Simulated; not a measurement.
# LuS2Rb, LDA with spin-orbit coupling: a self-consistent calculation at fixed positions

Program: an electronic-structure code (development build), plane waves with its own PAW datasets. The cell is strained, with displaced atoms. It was generated, and needn't be a real material.

## Input

Lengths are in Å, energies in eV and positions fractional. Keys for the starting density, mixing and convergence are left out.

```yaml
crystal:
  lattice:
    - [2.010465, 3.446144, 0.000313]
    - [-2.021985, 3.452795, -0.021633]
    - [0.045701, -2.323126, 7.73455]
  atoms:
    - { symbol: Lu, position: [0.501926, 0.498892, 0.514406] }
    - { symbol: S, position: [0.198954, 0.272728, 0.694098] }
    - { symbol: S, position: [0.786244, 0.759192, 0.303709] }
    - { symbol: Rb, position: [0.004189, 0.00979, 0.997622] }
kpoints:
  mp_grid: { grid: [5, 5, 3], shift: [0.0, 0.0, 0.0] }
magnetization:
  noncollinear: true
  spin_orbit: true
scf:
  occupations: { method: fermi_dirac }
hamiltonian:
  pseudopotentials: { kind: paw_fr }
  xc: lda
basis:
  ecutwfc: 420
```

## Result

- Free energy: -19426.9323 eV per cell, -4856.7331 eV per atom (its zero depends on the PAW datasets)
- Energy extrapolated to zero smearing: -19426.9323 eV per cell
- Valence electrons: 46
- k-points at the start of the run: 38
- Spin: spinor wavefunctions, with every site's spin moment under 0.01 μB

Electrons near each atom are the smooth valence density's integral over a sphere (radii in Å: Lu 1.40, S 1.32, Rb 1.40). The spheres may overlap, only waves up to 11 Å⁻¹ are summed, and the values aren't ionic charges.

| Atom | Electrons |
|---|---|
| Lu 1 | 22.80 |
| S 2 | 5.38 |
| S 3 | 5.28 |
| Rb 4 | 7.47 |

Long-wave Fourier components of the smooth valence density, as its integral over the cell times exp(-iG·r), in electrons:

| h k l | d, Å | Re | Im |
|---|---|---|---|
| 0 0 1 | 7.727 | -19.0 | 2.13 |
| 0 0 2 | 3.864 | 18.6 | -3.40 |
| 0 1 0 | 3.441 | -13.8 | -0.42 |
| 1 0 0 | 3.441 | -11.7 | 0.17 |
| 1 1 -1 | 3.415 | -12.7 | -2.10 |
| 0 1 -1 | 3.350 | 17.0 | 2.05 |
| 1 0 -1 | 3.324 | 16.5 | 0.97 |
| 1 1 0 | 3.301 | 16.7 | -0.17 |
| 1 0 1 | 2.989 | 25.5 | -1.55 |
| 1 1 -2 | 2.972 | 25.6 | 2.17 |
| 0 1 1 | 2.971 | 26.1 | -2.09 |
| 0 1 -2 | 2.803 | -9.30 | -3.80 |
| 1 0 -2 | 2.773 | -10.6 | -2.89 |
| 1 1 1 | 2.759 | -10.1 | 1.16 |

This state isn't known to be the ground state.
